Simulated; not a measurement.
# Hg2I4, BLYP: a self-consistent calculation at fixed positions

Program: an electronic-structure code (development build), plane waves with its own PAW datasets. The cell matches entry 1010643 of the Crystallography Open Database, at 1.014 times its volume per atom.

## Input

Lengths are in Å, energies in eV and positions fractional. Keys for the starting density, mixing and convergence are left out.

```yaml
crystal:
  lattice:
    - [4.3772262, 0.0, 0.0]
    - [0.0, 4.3772262, 0.0]
    - [0.0, 0.0, 12.41737796]
  atoms:
    - { symbol: Hg, position: [0.0, 0.0, 0.0] }
    - { symbol: Hg, position: [0.5, 0.5, 0.5] }
    - { symbol: I, position: [0.0, 0.5, 0.136] }
    - { symbol: I, position: [0.0, 0.5, 0.636] }
    - { symbol: I, position: [0.5, 0.0, 0.364] }
    - { symbol: I, position: [0.5, 0.0, 0.864] }
kpoints:
  mp_grid: { grid: [4, 4, 2], shift: [0.5, 0.5, 0.0] }
magnetization:
  spin_polarized: false
scf:
  occupations: { method: fermi_dirac }
  lower_state_search: "off"
hamiltonian:
  pseudopotentials: { kind: paw }
  xc: blyp
basis:
  ecutwfc: 420
```

## Result

- Free energy: -57805.9030 eV per cell, -9634.3172 eV per atom (its zero depends on the PAW datasets)
- Energy extrapolated to zero smearing: -57805.9030 eV per cell
- Valence electrons: 108
- k-points at the start of the run: 6
- Spin: not polarised

Electrons near each atom are the smooth valence density's integral over a sphere (radii in Å: Hg 1.40, I 1.40). The spheres may overlap, only waves up to 11 Å⁻¹ are summed, and the values aren't ionic charges.

| Atom | Electrons |
|---|---|
| Hg 1 | 18.62 |
| Hg 2 | 18.62 |
| I 3 | 15.10 |
| I 4 | 15.10 |
| I 5 | 15.10 |
| I 6 | 15.10 |

Long-wave Fourier components of the smooth valence density, as its integral over the cell times exp(-iG·r), in electrons:

| h k l | d, Å | Re | Im |
|---|---|---|---|
| 0 0 2 | 6.209 | 27.1 | 0.00 |
| 0 1 1 | 4.128 | 30.4 | 0.00 |
| 0 1 -1 | 4.128 | 30.4 | 0.00 |
| 1 0 1 | 4.128 | 30.4 | 0.00 |
| 1 0 -1 | 4.128 | 30.4 | 0.00 |
| 0 1 2 | 3.578 | 0.00 | 45.8 |
| 0 1 -2 | 3.578 | 0.00 | -45.8 |
| 1 0 2 | 3.578 | 0.00 | -45.8 |
| 1 0 -2 | 3.578 | 0.00 | 45.8 |
| 0 0 4 | 3.104 | -14.5 | 0.00 |
| 1 1 0 | 3.095 | -15.8 | 0.00 |
| 1 -1 0 | 3.095 | -15.8 | 0.00 |
| 0 1 3 | 3.007 | 25.2 | 0.00 |
| 0 1 -3 | 3.007 | 25.2 | 0.00 |

This state isn't known to be the ground state.
